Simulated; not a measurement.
# GeBaCd2Se4, LDA with spin-orbit coupling: a self-consistent calculation at fixed positions

Program: an electronic-structure code (development build), plane waves with its own PAW datasets. The cell is a known structure type with other elements put in, at an estimated volume. It was generated, and needn't be a real material.

## Input

Lengths are in Å, energies in eV and positions fractional. Keys for the starting density, mixing and convergence are left out.

```yaml
crystal:
  lattice:
    - [-3.560572, 3.663989, 4.163417]
    - [3.560572, -3.663989, 4.163417]
    - [3.560572, 3.663989, -4.163417]
  atoms:
    - { symbol: Ge, position: [0.5, 0.5, 0.0] }
    - { symbol: Ba, position: [0.0, 0.0, 0.0] }
    - { symbol: Cd, position: [0.7092, 0.2092, 0.5] }
    - { symbol: Cd, position: [0.2908, 0.7908, 0.5] }
    - { symbol: Se, position: [0.85125, 0.85325, 0.384] }
    - { symbol: Se, position: [0.46925, 0.46725, 0.616] }
    - { symbol: Se, position: [0.14875, 0.53275, 0.002] }
    - { symbol: Se, position: [0.53075, 0.14675, 0.998] }
kpoints:
  mp_grid: { grid: [3, 4, 4], shift: [0.5, 0.0, 0.5] }
magnetization:
  noncollinear: true
  spin_orbit: true
scf:
  occupations: { method: fermi_dirac, width: 0.0631 }
hamiltonian:
  pseudopotentials: { kind: paw_fr }
  xc: lda
basis:
  ecutwfc: 420
```

## Result

- Free energy: -47779.6556 eV per cell, -5972.4569 eV per atom (its zero depends on the PAW datasets)
- Energy extrapolated to zero smearing: -47779.6404 eV per cell
- Valence electrons: 128
- k-points at the start of the run: 24
- Spin: spinor wavefunctions, with every site's spin moment under 0.01 μB

Electrons near each atom are the smooth valence density's integral over a sphere (radii in Å: Ge 1.40, Ba 1.40, Cd 1.40, Se 1.40). The spheres may overlap, only waves up to 11 Å⁻¹ are summed, and the values aren't ionic charges.

| Atom | Electrons |
|---|---|
| Ge 1 | 13.19 |
| Ba 2 | 7.29 |
| Cd 3 | 18.74 |
| Cd 4 | 18.74 |
| Se 5 | 15.07 |
| Se 6 | 15.07 |
| Se 7 | 15.07 |
| Se 8 | 15.07 |

Long-wave Fourier components of the smooth valence density, as its integral over the cell times exp(-iG·r), in electrons:

| h k l | d, Å | Re | Im |
|---|---|---|---|
| 0 1 -1 | 5.501 | -25.1 | 0.00 |
| 1 0 0 | 5.501 | -25.1 | 0.00 |
| 0 1 0 | 5.412 | -7.03 | 0.00 |
| 1 0 -1 | 5.412 | -7.03 | 0.00 |
| 0 0 1 | 5.107 | -8.82 | 0.00 |
| 1 -1 0 | 5.107 | -8.82 | 0.00 |
| 1 1 -1 | 4.163 | -33.4 | 0.00 |
| 1 -1 1 | 3.664 | 9.34 | 0.00 |
| 1 -1 -1 | 3.561 | 8.36 | 0.00 |
| 2 0 -1 | 3.227 | 35.8 | -36.0 |
| 0 2 -1 | 3.227 | 35.8 | -36.0 |
| 1 1 0 | 3.227 | 35.8 | 36.0 |
| 1 1 -2 | 3.227 | 35.8 | 36.0 |
| 0 1 -2 | 3.034 | 6.77 | -23.6 |

This state isn't known to be the ground state.
